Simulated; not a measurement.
# Si2Y, PBE: a self-consistent calculation at fixed positions

Program: an electronic-structure code (development build), plane waves with its own PAW datasets. The cell matches entry 1541215 of the Crystallography Open Database, at 1.022 times its volume per atom.

## Input

Lengths are in Å, energies in eV and positions fractional. Keys for the starting density, mixing and convergence are left out.

```yaml
crystal:
  lattice:
    - [3.877376, 0.0, 0.0]
    - [-1.938688, 3.357909, 0.0]
    - [0.0, 0.0, 4.169439]
  atoms:
    - { symbol: Si, position: [0.3333, 0.6667, 0.5] }
    - { symbol: Si, position: [0.6666, 0.3333, 0.5] }
    - { symbol: "Y", position: [0.0, 0.0, 0.0] }
kpoints:
  mp_grid: { grid: [5, 5, 4], shift: [0.0, 0.0, 0.0] }
magnetization:
  spin_polarized: false
scf:
  occupations: { method: fermi_dirac }
  lower_state_search: "off"
hamiltonian:
  pseudopotentials: { kind: paw }
  xc: pbe
basis:
  ecutwfc: 420
```

## Result

- Free energy: -5121.7542 eV per cell, -1707.2514 eV per atom (its zero depends on the PAW datasets)
- Energy extrapolated to zero smearing: -5121.7343 eV per cell
- Valence electrons: 19
- k-points at the start of the run: 27
- Spin: not polarised

Electrons near each atom are the smooth valence density's integral over a sphere (radii in Å: Si 1.40, Y 1.40). The spheres may overlap, only waves up to 11 Å⁻¹ are summed, and the values aren't ionic charges.

| Atom | Electrons |
|---|---|
| Si 1 | 3.87 |
| Si 2 | 3.87 |
| Y 3 | 8.97 |

Long-wave Fourier components of the smooth valence density, as its integral over the cell times exp(-iG·r), in electrons:

| h k l | d, Å | Re | Im |
|---|---|---|---|
| 0 0 1 | 4.169 | 2.97 | 0.00 |
| 0 1 0 | 3.358 | 4.47 | 0.00 |
| 1 0 0 | 3.358 | 4.47 | 0.00 |
| 1 -1 0 | 3.358 | 4.47 | 0.00 |
| 0 1 1 | 2.615 | 5.06 | 0.00 |
| 0 1 -1 | 2.615 | 5.06 | 0.00 |
| 1 0 1 | 2.615 | 5.06 | 0.00 |
| 1 0 -1 | 2.615 | 5.06 | 0.00 |
| 1 -1 1 | 2.615 | 5.06 | 0.00 |
| 1 -1 -1 | 2.615 | 5.06 | 0.00 |
| 0 0 2 | 2.085 | 3.26 | 0.00 |
| 1 1 0 | 1.939 | 2.59 | 0.00 |
| 1 -2 0 | 1.939 | 2.59 | 0.00 |
| 2 -1 0 | 1.939 | 2.59 | 0.00 |

This state isn't known to be the ground state.
